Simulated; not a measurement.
# Sb4V2O10, PBE: a self-consistent calculation at fixed positions

Program: an electronic-structure code (development build), plane waves with its own PAW datasets. The cell is disordered. It was generated, and needn't be a real material.

## Input

Lengths are in Å, energies in eV and positions fractional. Keys for the starting density, mixing and convergence are left out.

```yaml
crystal:
  lattice:
    - [6.121722, 0.958487, -0.9856]
    - [-0.206513, 6.600613, -0.129035]
    - [0.495111, 0.569124, 6.520292]
  atoms:
    - { symbol: Sb, position: [0.22305, 0.845871, 0.718387] }
    - { symbol: Sb, position: [0.82027, 0.228181, 0.657633] }
    - { symbol: Sb, position: [0.768871, 0.700367, 0.679465] }
    - { symbol: Sb, position: [0.610486, 0.74923, 0.112602] }
    - { symbol: V, position: [0.362261, 0.274144, 0.855069] }
    - { symbol: V, position: [0.010039, 0.038092, 0.106481] }
    - { symbol: O, position: [0.018469, 0.469178, 0.102789] }
    - { symbol: O, position: [0.089992, 0.70356, 0.369659] }
    - { symbol: O, position: [0.649866, 0.25579, 0.215396] }
    - { symbol: O, position: [0.149716, 0.3339, 0.482574] }
    - { symbol: O, position: [0.369091, 0.535627, 0.524878] }
    - { symbol: O, position: [0.864976, 0.499594, 0.366743] }
    - { symbol: O, position: [0.361424, 0.922328, 0.364584] }
    - { symbol: O, position: [0.727644, 0.983002, 0.386229] }
    - { symbol: O, position: [0.312928, 0.535063, 0.21375] }
    - { symbol: O, position: [0.336025, 0.223636, 0.261] }
kpoints:
  mp_grid: { grid: [3, 3, 3], shift: [0.5, 0.0, 0.5] }
magnetization:
  spin_polarized: false
scf:
  occupations: { method: fermi_dirac }
  lower_state_search: "off"
hamiltonian:
  pseudopotentials: { kind: paw }
  xc: pbe
basis:
  ecutwfc: 420
```

## Result

- Free energy: -37395.7914 eV per cell, -2337.2370 eV per atom (its zero depends on the PAW datasets)
- Energy extrapolated to zero smearing: -37395.4252 eV per cell
- Valence electrons: 146
- k-points at the start of the run: 14
- Spin: not polarised

Electrons near each atom are the smooth valence density's integral over a sphere (radii in Å: Sb 1.40, V 1.40, O 0.95). The spheres may overlap, only waves up to 11 Å⁻¹ are summed, and the values aren't ionic charges.

| Atom | Electrons |
|---|---|
| Sb 1 | 12.79 |
| Sb 2 | 12.76 |
| Sb 3 | 12.79 |
| Sb 4 | 12.68 |
| V 5 | 11.36 |
| V 6 | 11.34 |
| O 7 | 5.22 |
| O 8 | 5.23 |
| O 9 | 5.23 |
| O 10 | 5.24 |
| O 11 | 5.26 |
| O 12 | 5.27 |
| O 13 | 5.29 |
| O 14 | 5.33 |
| O 15 | 5.20 |
| O 16 | 5.17 |

Long-wave Fourier components of the smooth valence density, as its integral over the cell times exp(-iG·r), in electrons:

| h k l | d, Å | Re | Im |
|---|---|---|---|
| 0 1 0 | 6.535 | -0.73 | 3.07 |
| 0 0 1 | 6.530 | -9.53 | -7.05 |
| 1 0 0 | 6.206 | 4.06 | -1.68 |
| 1 1 0 | 4.825 | -2.09 | -2.58 |
| 0 1 1 | 4.801 | 5.91 | -1.11 |
| 1 0 -1 | 4.685 | -3.87 | -4.62 |
| 0 1 -1 | 4.457 | 6.17 | -5.30 |
| 1 0 1 | 4.333 | -6.09 | -0.21 |
| 1 -1 0 | 4.233 | 6.48 | 3.83 |
| 1 1 -1 | 3.891 | -7.14 | -10.0 |
| 1 1 1 | 3.870 | 0.93 | 4.10 |
| 1 -1 -1 | 3.729 | 5.75 | -1.47 |
| 1 -1 1 | 3.398 | 28.5 | 1.07 |
| 0 2 0 | 3.268 | -20.7 | 2.21 |

This state isn't known to be the ground state.
